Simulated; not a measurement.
# Hf2Ge2Te2, PBE: a self-consistent calculation at fixed positions

Program: an electronic-structure code (development build), plane waves with its own PAW datasets. The cell is a known structure type with other elements put in, at an estimated volume. It was generated, and needn't be a real material.

## Input

Lengths are in Å, energies in eV and positions fractional. Keys for the starting density, mixing and convergence are left out.

```yaml
crystal:
  lattice:
    - [3.747523, 0.0, 0.0]
    - [0.0, 3.747523, 0.0]
    - [0.0, 0.0, 9.935532]
  atoms:
    - { symbol: Hf, position: [0.0, 0.5, 0.217] }
    - { symbol: Hf, position: [0.5, 0.0, 0.783] }
    - { symbol: Ge, position: [0.0, 0.0, 0.0] }
    - { symbol: Ge, position: [0.5, 0.5, 0.0] }
    - { symbol: Te, position: [0.0, 0.5, 0.645] }
    - { symbol: Te, position: [0.5, 0.0, 0.355] }
kpoints:
  mp_grid: { grid: [5, 5, 2], shift: [0.5, 0.5, 0.5] }
magnetization:
  spin_polarized: false
scf:
  occupations: { method: gaussian, width: 0.0168 }
  lower_state_search: "off"
hamiltonian:
  pseudopotentials: { kind: paw }
  xc: pbe
basis:
  ecutwfc: 420
```

## Result

- Free energy: -53996.5874 eV per cell, -8999.4312 eV per atom (its zero depends on the PAW datasets)
- Energy extrapolated to zero smearing: -53996.5874 eV per cell
- Valence electrons: 112
- k-points at the start of the run: 6
- Spin: not polarised

Electrons near each atom are the smooth valence density's integral over a sphere (radii in Å: Hf 1.40, Ge 1.40, Te 1.40). The spheres may overlap, only waves up to 11 Å⁻¹ are summed, and the values aren't ionic charges.

| Atom | Electrons |
|---|---|
| Hf 1 | 23.85 |
| Hf 2 | 23.85 |
| Ge 3 | 13.16 |
| Ge 4 | 13.16 |
| Te 5 | 14.21 |
| Te 6 | 14.21 |

Long-wave Fourier components of the smooth valence density, as its integral over the cell times exp(-iG·r), in electrons:

| h k l | d, Å | Re | Im |
|---|---|---|---|
| 0 0 1 | 9.935 | 18.6 | 0.00 |
| 0 0 2 | 4.968 | -22.6 | 0.00 |
| 0 1 1 | 3.506 | 0.00 | 20.3 |
| 0 1 -1 | 3.506 | 0.00 | -20.3 |
| 1 0 1 | 3.506 | 0.00 | -20.3 |
| 1 0 -1 | 3.506 | 0.00 | 20.3 |
| 0 0 3 | 3.312 | 17.4 | 0.00 |
| 0 1 2 | 2.992 | 0.00 | 32.2 |
| 0 1 -2 | 2.992 | 0.00 | -32.2 |
| 1 0 2 | 2.992 | 0.00 | -32.2 |
| 1 0 -2 | 2.992 | 0.00 | 32.2 |
| 1 1 0 | 2.650 | -30.3 | 0.00 |
| 1 -1 0 | 2.650 | -30.3 | 0.00 |
| 1 1 1 | 2.560 | 21.0 | 0.00 |

This state isn't known to be the ground state.
